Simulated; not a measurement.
# Br2Rb2F8, r2SCAN: a self-consistent calculation at fixed positions

Program: an electronic-structure code (development build), plane waves with its own PAW datasets. The cell is strained, with displaced atoms. It was generated, and needn't be a real material.

## Input

Lengths are in Å, energies in eV and positions fractional. Keys for the starting density, mixing and convergence are left out.

```yaml
crystal:
  lattice:
    - [-0.083269, 6.383564, 0.003922]
    - [6.355897, -0.083269, -0.004796]
    - [3.140679, 3.146578, -5.788961]
  atoms:
    - { symbol: Br, position: [0.490167, 0.007821, 0.005422] }
    - { symbol: Br, position: [0.006326, 0.491022, 0.995478] }
    - { symbol: Rb, position: [0.222119, 0.204346, 0.530517] }
    - { symbol: Rb, position: [0.74904, 0.76139, 0.498142] }
    - { symbol: F, position: [0.762084, 0.252809, 0.788515] }
    - { symbol: F, position: [0.272777, 0.443703, 0.793142] }
    - { symbol: F, position: [0.463713, 0.983624, 0.77071] }
    - { symbol: F, position: [0.979524, 0.771272, 0.753533] }
    - { symbol: F, position: [0.735182, 0.553761, 0.260637] }
    - { symbol: F, position: [0.194167, 0.767113, 0.264087] }
    - { symbol: F, position: [0.025585, 0.225475, 0.214222] }
    - { symbol: F, position: [0.501178, 0.032702, 0.251263] }
kpoints:
  mp_grid: { grid: [3, 3, 3], shift: [0.0, 0.0, 0.0] }
magnetization:
  spin_polarized: false
scf:
  occupations: { method: fermi_dirac }
  lower_state_search: "off"
hamiltonian:
  pseudopotentials: { kind: paw }
  xc: r2scan
basis:
  ecutwfc: 500
```

## Result

- Free energy: -18616.5976 eV per cell, -1551.3831 eV per atom (its zero depends on the PAW datasets)
- Energy extrapolated to zero smearing: -18616.5976 eV per cell
- Valence electrons: 88
- k-points at the start of the run: 14
- Spin: not polarised

Electrons near each atom are the smooth valence density's integral over a sphere (radii in Å: Br 1.40, Rb 1.40, F 0.96). The spheres may overlap, only waves up to 11 Å⁻¹ are summed, and the values aren't ionic charges.

| Atom | Electrons |
|---|---|
| Br 1 | 6.76 |
| Br 2 | 6.50 |
| Rb 3 | 7.47 |
| Rb 4 | 7.49 |
| F 5 | 6.72 |
| F 6 | 6.69 |
| F 7 | 6.72 |
| F 8 | 6.69 |
| F 9 | 6.63 |
| F 10 | 6.69 |
| F 11 | 6.73 |
| F 12 | 6.71 |

Long-wave Fourier components of the smooth valence density, as its integral over the cell times exp(-iG·r), in electrons:

| h k l | d, Å | Re | Im |
|---|---|---|---|
| 0 0 1 | 5.788 | 1.17 | 0.79 |
| 1 0 0 | 5.592 | 2.37 | -1.55 |
| 1 0 1 | 5.586 | 0.70 | -2.25 |
| 0 1 1 | 5.574 | 1.14 | -5.52 |
| 0 1 0 | 5.567 | 5.50 | -0.86 |
| 1 -1 0 | 4.563 | -11.7 | -5.25 |
| 1 1 1 | 4.445 | -15.7 | 2.00 |
| 1 -1 -1 | 3.587 | -14.9 | 2.69 |
| 1 -1 1 | 3.580 | -19.8 | 3.67 |
| 1 1 2 | 3.526 | -18.3 | 1.07 |
| 1 1 0 | 3.525 | -18.5 | -1.78 |
| 1 0 -1 | 3.304 | -1.22 | 0.17 |
| 0 1 2 | 3.301 | -3.83 | -3.69 |
| 1 0 2 | 3.300 | -1.50 | -2.81 |

This state isn't known to be the ground state.
